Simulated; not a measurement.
# Ti4Sn4, r2SCAN: a self-consistent calculation at fixed positions

Program: an electronic-structure code (development build), plane waves with its own PAW datasets. The cell is a known structure type with other elements put in, then strained and with its atoms displaced. It was generated, and needn't be a real material.

## Input

Lengths are in Å, energies in eV and positions fractional. Keys for the starting density, mixing and convergence are left out.

```yaml
crystal:
  lattice:
    - [3.852646, 0.005339, -0.035377]
    - [-1.9217, 3.271639, -0.026215]
    - [-0.118325, -0.169563, 12.484151]
  atoms:
    - { symbol: Ti, position: [0.321896, 0.689031, 0.124521] }
    - { symbol: Ti, position: [0.687647, 0.345975, 0.626435] }
    - { symbol: Ti, position: [0.328272, 0.629131, 0.373504] }
    - { symbol: Ti, position: [0.637709, 0.299165, 0.885106] }
    - { symbol: Sn, position: [0.970486, 0.954246, 0.988586] }
    - { symbol: Sn, position: [0.999661, 0.948466, 0.497759] }
    - { symbol: Sn, position: [0.696423, 0.365342, 0.239182] }
    - { symbol: Sn, position: [0.327922, 0.614552, 0.754326] }
kpoints:
  mp_grid: { grid: [5, 6, 2], shift: [0.5, 0.0, 0.5] }
magnetization:
  spin_polarized: false
scf:
  occupations: { method: methfessel_paxton, width: 0.0119 }
  lower_state_search: "off"
hamiltonian:
  pseudopotentials: { kind: paw }
  xc: r2scan
basis:
  ecutwfc: 500
```

## Result

- Free energy: -34171.5428 eV per cell, -4271.4428 eV per atom (its zero depends on the PAW datasets)
- Energy extrapolated to zero smearing: -34171.5428 eV per cell
- Valence electrons: 104
- k-points at the start of the run: 30
- Spin: not polarised

Electrons near each atom are the smooth valence density's integral over a sphere (radii in Å: Ti 1.40, Sn 1.40). The spheres may overlap, only waves up to 11 Å⁻¹ are summed, and the values aren't ionic charges.

| Atom | Electrons |
|---|---|
| Ti 1 | 10.99 |
| Ti 2 | 10.93 |
| Ti 3 | 10.91 |
| Ti 4 | 11.12 |
| Sn 5 | 12.76 |
| Sn 6 | 12.66 |
| Sn 7 | 12.68 |
| Sn 8 | 12.61 |

Long-wave Fourier components of the smooth valence density, as its integral over the cell times exp(-iG·r), in electrons:

| h k l | d, Å | Re | Im |
|---|---|---|---|
| 0 0 1 | 12.479 | 1.93 | 0.29 |
| 0 0 2 | 6.240 | 0.95 | 1.01 |
| 0 0 3 | 4.160 | -1.47 | 2.67 |
| 1 0 0 | 3.324 | -4.72 | 1.48 |
| 1 -1 0 | 3.317 | -5.26 | -2.85 |
| 0 1 0 | 3.273 | -10.8 | 3.57 |
| 1 0 -1 | 3.236 | 0.92 | 2.39 |
| 1 -1 -1 | 3.207 | -4.22 | -2.34 |
| 1 -1 1 | 3.203 | 0.09 | 2.59 |
| 1 0 1 | 3.188 | -4.93 | 0.03 |
| 0 1 -1 | 3.187 | -3.52 | -1.35 |
| 0 1 1 | 3.146 | 8.39 | 0.31 |
| 0 0 4 | 3.120 | 3.69 | 6.06 |
| 1 0 -2 | 2.970 | 19.8 | 2.37 |

This state isn't known to be the ground state.
